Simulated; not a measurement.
# Mn12Th, a composed functional: a self-consistent calculation at fixed positions

Program: an electronic-structure code (development build), plane waves with its own PAW datasets. The cell is strained, with displaced atoms. It was generated, and needn't be a real material.

## Input

Lengths are in Å, energies in eV and positions fractional. Keys for the starting density, mixing and convergence are left out.

```yaml
crystal:
  lattice:
    - [0.124661, 0.121093, 5.168098]
    - [4.429691, -4.333033, 2.5872]
    - [4.024707, 4.052711, -2.367091]
  atoms:
    - { symbol: Mn, position: [0.516186, 0.774132, 0.780306] }
    - { symbol: Mn, position: [0.297048, 0.213315, 0.795214] }
    - { symbol: Mn, position: [0.508158, 0.236668, 0.271527] }
    - { symbol: Mn, position: [0.710276, 0.779832, 0.249799] }
    - { symbol: Th, position: [0.020717, 0.003212, 0.992245] }
    - { symbol: Mn, position: [0.505995, 0.001717, 0.49072] }
    - { symbol: Mn, position: [0.550412, 0.509337, 0.041742] }
    - { symbol: Mn, position: [0.053363, 0.975863, 0.522655] }
    - { symbol: Mn, position: [0.003393, 0.480492, 0.010577] }
    - { symbol: Mn, position: [0.020473, 0.333405, 0.324331] }
    - { symbol: Mn, position: [0.354099, 0.624778, 0.366154] }
    - { symbol: Mn, position: [0.028613, 0.615673, 0.626323] }
    - { symbol: Mn, position: [0.583065, 0.370365, 0.608768] }
kpoints:
  mp_grid: { grid: [4, 3, 3], shift: [0.5, 0.0, 0.0] }
magnetization:
  spin_polarized: false
scf:
  occupations: { method: fermi_dirac, width: 0.04 }
  lower_state_search: "off"
hamiltonian:
  pseudopotentials: { kind: paw }
  xc:
    exchange: { pbe: { weight: 1.0, kappa: 1.2, mu: 0.176 } }
    correlation: lyp
basis:
  ecutwfc: 420
```

## Result

- Free energy: -59765.7171 eV per cell, -4597.3629 eV per atom (its zero depends on the PAW datasets)
- Energy extrapolated to zero smearing: -59765.6522 eV per cell
- Valence electrons: 192
- k-points at the start of the run: 18
- Spin: not polarised

Electrons near each atom are the smooth valence density's integral over a sphere (radii in Å: Mn 1.40, Th 1.40). The spheres may overlap, only waves up to 11 Å⁻¹ are summed, and the values aren't ionic charges.

| Atom | Electrons |
|---|---|
| Mn 1 | 14.73 |
| Mn 2 | 14.63 |
| Mn 3 | 15.12 |
| Mn 4 | 14.88 |
| Th 5 | 8.63 |
| Mn 6 | 15.09 |
| Mn 7 | 14.91 |
| Mn 8 | 14.81 |
| Mn 9 | 14.89 |
| Mn 10 | 14.88 |
| Mn 11 | 14.92 |
| Mn 12 | 14.50 |
| Mn 13 | 15.00 |

Long-wave Fourier components of the smooth valence density, as its integral over the cell times exp(-iG·r), in electrons:

| h k l | d, Å | Re | Im |
|---|---|---|---|
| 0 1 0 | 6.195 | -18.2 | -2.16 |
| 0 0 1 | 5.788 | -22.1 | -7.46 |
| 1 0 0 | 4.511 | -18.7 | -6.47 |
| 1 1 0 | 4.507 | -13.6 | -3.04 |
| 1 1 -1 | 4.311 | -11.8 | -13.1 |
| 1 0 -1 | 4.301 | -7.37 | 5.82 |
| 0 1 -1 | 4.242 | -15.4 | -8.54 |
| 0 1 1 | 4.216 | -23.2 | 4.84 |
| 1 -1 0 | 3.144 | 7.56 | -2.62 |
| 1 2 0 | 3.140 | 4.14 | -0.44 |
| 1 0 1 | 3.102 | 15.0 | 7.30 |
| 0 2 0 | 3.097 | 1.05 | 3.35 |
| 1 1 1 | 3.096 | -3.49 | -14.4 |
| 1 2 -1 | 3.076 | 3.35 | 4.37 |

This state isn't known to be the ground state.
